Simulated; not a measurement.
# O7Zn2V2, a composed functional: a self-consistent calculation at fixed positions

Program: an electronic-structure code (development build), plane waves with its own PAW datasets. The cell is strained, with displaced atoms. It was generated, and needn't be a real material.

## Input

Lengths are in Å, energies in eV and positions fractional. Keys for the starting density, mixing and convergence are left out.

```yaml
crystal:
  lattice:
    - [3.40214369, 4.06681709, -0.0336994]
    - [3.55643656, -4.19355831, -0.02773809]
    - [1.62617073, -0.02547152, -4.81798174]
  atoms:
    - { symbol: O, position: [0.39377745, 0.3986227, 0.78786595] }
    - { symbol: O, position: [0.5784738, 0.57508635, 0.23396018] }
    - { symbol: O, position: [0.35577313, 0.05715471, 0.28565445] }
    - { symbol: O, position: [0.94798497, 0.650478, 0.67899959] }
    - { symbol: O, position: [0.6315943, 0.93128369, 0.71413819] }
    - { symbol: O, position: [0.07389053, 0.37308869, 0.27670213] }
    - { symbol: Zn, position: [0.30931741, 0.70285075, 0.52248276] }
    - { symbol: Zn, position: [0.67463281, 0.31681745, 0.48668097] }
    - { symbol: V, position: [0.21135317, 0.21954002, 0.09373083] }
    - { symbol: V, position: [0.77722035, 0.77159322, 0.91178025] }
    - { symbol: O, position: [0.00997879, 0.9951072, 0.98553449] }
kpoints:
  mp_grid: { grid: [4, 4, 4], shift: [0.0, 0.0, 0.0] }
magnetization:
  spin_polarized: false
scf:
  occupations: { method: cold, width: 0.0899 }
  lower_state_search: "off"
hamiltonian:
  pseudopotentials: { kind: paw }
  xc: { exchange: { b88: 0.86, slater: 0.14 }, correlation: lyp }
basis:
  ecutwfc: 420
```

## Result

- Free energy: -16408.3961 eV per cell, -1491.6724 eV per atom (its zero depends on the PAW datasets)
- Energy extrapolated to zero smearing: -16408.3961 eV per cell
- Valence electrons: 92
- k-points at the start of the run: 36
- Spin: not polarised

Electrons near each atom are the smooth valence density's integral over a sphere (radii in Å: O 0.95, Zn 1.40, V 1.40). The spheres may overlap, only waves up to 11 Å⁻¹ are summed, and the values aren't ionic charges.

| Atom | Electrons |
|---|---|
| O 1 | 5.82 |
| O 2 | 5.75 |
| O 3 | 5.86 |
| O 4 | 5.79 |
| O 5 | 5.80 |
| O 6 | 5.89 |
| Zn 7 | 11.57 |
| Zn 8 | 11.37 |
| V 9 | 16.18 |
| V 10 | 15.13 |
| O 11 | 5.81 |

Long-wave Fourier components of the smooth valence density, as the integral over the cell of the density times exp(-iG·r), in electrons:

| h k l | d, Å | Re | Im |
|---|---|---|---|
| 0 1 0 | 5.232 | -4.45 | 0.83 |
| 1 0 0 | 5.054 | -4.66 | -2.45 |
| 0 0 1 | 4.803 | -0.89 | 0.16 |
| 1 -1 0 | 4.128 | 15.4 | -1.87 |
| 0 1 1 | 4.111 | -5.60 | -0.45 |
| 1 0 1 | 4.029 | -0.77 | -0.40 |
| 1 1 0 | 3.285 | -6.83 | -0.14 |
| 1 1 1 | 3.254 | -40.9 | -0.73 |
| 0 1 -1 | 3.154 | 27.6 | -2.72 |
| 1 -1 1 | 3.134 | 32.2 | 1.97 |
| 1 -1 -1 | 3.128 | 34.9 | 2.57 |
| 1 0 -1 | 3.110 | 24.2 | -0.55 |
| 0 2 0 | 2.616 | -13.7 | 2.13 |
| 0 2 1 | 2.599 | -2.96 | -3.05 |

This state isn't known to be the ground state.
